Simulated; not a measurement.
# Cl4Y2Cr, LDA with spin-orbit coupling: a self-consistent calculation at fixed positions

Program: an electronic-structure code (development build), plane waves with its own PAW datasets. The cell is a known structure type with other elements put in, at an estimated volume. It was generated, and needn't be a real material.

## Input

Lengths are in Å, energies in eV and positions fractional. Keys for the starting density, mixing and convergence are left out.

```yaml
crystal:
  lattice:
    - [0.0, 4.73509562, 0.0]
    - [4.73509562, 0.0, 0.0]
    - [2.36754731, 2.36754731, -7.56677698]
  atoms:
    - { symbol: Cl, position: [0.1546, 0.1546, 0.6908] }
    - { symbol: Cl, position: [0.8454, 0.8454, 0.3092] }
    - { symbol: "Y", position: [0.3551, 0.3551, 0.2898] }
    - { symbol: "Y", position: [0.6449, 0.6449, 0.7102] }
    - { symbol: Cl, position: [0.5, 0.0, 0.0] }
    - { symbol: Cl, position: [0.0, 0.5, 0.0] }
    - { symbol: Cr, position: [0.0, 0.0, 0.0], spin: 3, spin_axis: [0.0, 1.0, 0.0] }
kpoints:
  mp_grid: { grid: [4, 4, 3], shift: [0.0, 0.0, 0.0] }
magnetization:
  noncollinear: true
  spin_orbit: true
scf:
  occupations: { method: gaussian, width: 0.0184 }
hamiltonian:
  pseudopotentials: { kind: paw_fr }
  xc: lda
basis:
  ecutwfc: 420
```

## Result

- Free energy: -14996.3146 eV per cell, -2142.3307 eV per atom (its zero depends on the PAW datasets)
- Energy extrapolated to zero smearing: -14996.3139 eV per cell
- Valence electrons: 64
- k-points at the start of the run: 26
- Spin: spinor wavefunctions
- Total spin moment of the cell: about (0.1, 0.1, -2.1) μB

Electrons near each atom are the smooth valence density's integral over a sphere (radii in Å: Cl 1.28, Y 1.40, Cr 1.40). The spheres may overlap, only waves up to 11 Å⁻¹ are summed, and the values aren't ionic charges. The spin moments are the program's own, under a smooth weight round each atom that overlaps its neighbours', so an atom can show some of a neighbour's spin and they needn't add up to the total.

| Atom | Electrons | Spin moment (x, y, z), μB |
|---|---|---|
| Cl 1 | 6.21 | 0.00, 0.00, -0.02 |
| Cl 2 | 6.21 | 0.00, 0.00, -0.02 |
| Y 3 | 8.68 | -0.01, -0.01, 0.25 |
| Y 4 | 8.68 | -0.01, -0.01, 0.25 |
| Cl 5 | 6.30 | 0.00, 0.01, -0.10 |
| Cl 6 | 6.30 | 0.00, 0.01, -0.10 |
| Cr 7 | 13.63 | 0.08, 0.15, -2.99 |

Long-wave Fourier components of the smooth valence density, as its integral over the cell times exp(-iG·r), in electrons:

| h k l | d, Å | Re | Im |
|---|---|---|---|
| 0 0 1 | 7.567 | 16.2 | 0.00 |
| 0 1 0 | 4.519 | 8.23 | 0.00 |
| 0 1 1 | 4.519 | 8.24 | 0.00 |
| 1 0 0 | 4.519 | 8.23 | 0.00 |
| 1 0 1 | 4.519 | 8.24 | 0.00 |
| 0 0 2 | 3.783 | 1.86 | 0.00 |
| 0 1 2 | 3.452 | 13.1 | 0.00 |
| 0 1 -1 | 3.452 | 13.1 | 0.00 |
| 1 0 2 | 3.452 | 13.1 | 0.00 |
| 1 0 -1 | 3.452 | 13.1 | 0.00 |
| 1 1 1 | 3.348 | 21.6 | 0.00 |
| 1 -1 0 | 3.348 | 21.7 | 0.00 |
| 1 1 0 | 3.062 | -2.72 | 0.00 |
| 1 1 2 | 3.062 | -2.72 | 0.00 |

This state isn't known to be the ground state.
